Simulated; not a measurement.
# CdHgS2, BLYP: a self-consistent calculation at fixed positions

Program: an electronic-structure code (development build), plane waves with its own PAW datasets. The cell is a known structure type with other elements put in, at an estimated volume. It was generated, and needn't be a real material.

## Input

Lengths are in Å, energies in eV and positions fractional. Keys for the starting density, mixing and convergence are left out.

```yaml
crystal:
  lattice:
    - [1.780167, 3.083337, 0.0]
    - [-1.780167, 3.083337, 0.0]
    - [0.0, 0.0, 6.651817]
  atoms:
    - { symbol: Cd, position: [0.0, 0.0, 0.0] }
    - { symbol: Hg, position: [0.0, 0.0, 0.5] }
    - { symbol: S, position: [0.3333, 0.3334, 0.245] }
    - { symbol: S, position: [0.6667, 0.6666, 0.755] }
kpoints:
  mp_grid: { grid: [6, 6, 3], shift: [0.0, 0.0, 0.5] }
magnetization:
  spin_polarized: false
scf:
  occupations: { method: fermi_dirac }
  lower_state_search: "off"
hamiltonian:
  pseudopotentials: { kind: paw }
  xc: blyp
basis:
  ecutwfc: 420
```

## Result

- Free energy: -23923.4808 eV per cell, -5980.8702 eV per atom (its zero depends on the PAW datasets)
- Energy extrapolated to zero smearing: -23923.4698 eV per cell
- Valence electrons: 52
- k-points at the start of the run: 34
- Spin: not polarised

Electrons near each atom are the smooth valence density's integral over a sphere (radii in Å: Cd 1.40, Hg 1.40, S 1.32). The spheres may overlap, only waves up to 11 Å⁻¹ are summed, and the values aren't ionic charges.

| Atom | Electrons |
|---|---|
| Cd 1 | 18.82 |
| Hg 2 | 18.62 |
| S 3 | 5.44 |
| S 4 | 5.44 |

Long-wave Fourier components of the smooth valence density, as its integral over the cell times exp(-iG·r), in electrons:

| h k l | d, Å | Re | Im |
|---|---|---|---|
| 0 0 1 | 6.652 | 0.57 | 0.00 |
| 0 0 2 | 3.326 | 21.5 | 0.00 |
| 0 1 0 | 3.083 | 23.7 | 0.00 |
| 1 0 0 | 3.083 | 23.7 | 0.00 |
| 1 1 0 | 3.083 | 23.7 | 0.00 |
| 0 1 1 | 2.797 | -3.08 | 0.00 |
| 0 1 -1 | 2.797 | 5.03 | 0.00 |
| 1 0 1 | 2.797 | -3.08 | 0.00 |
| 1 0 -1 | 2.797 | 5.03 | 0.00 |
| 1 1 1 | 2.797 | 5.03 | 0.00 |
| 1 1 -1 | 2.797 | -3.08 | 0.00 |
| 0 1 2 | 2.261 | 21.2 | 0.00 |
| 0 1 -2 | 2.261 | 21.5 | 0.00 |
| 1 0 2 | 2.261 | 21.2 | 0.00 |

This state isn't known to be the ground state.
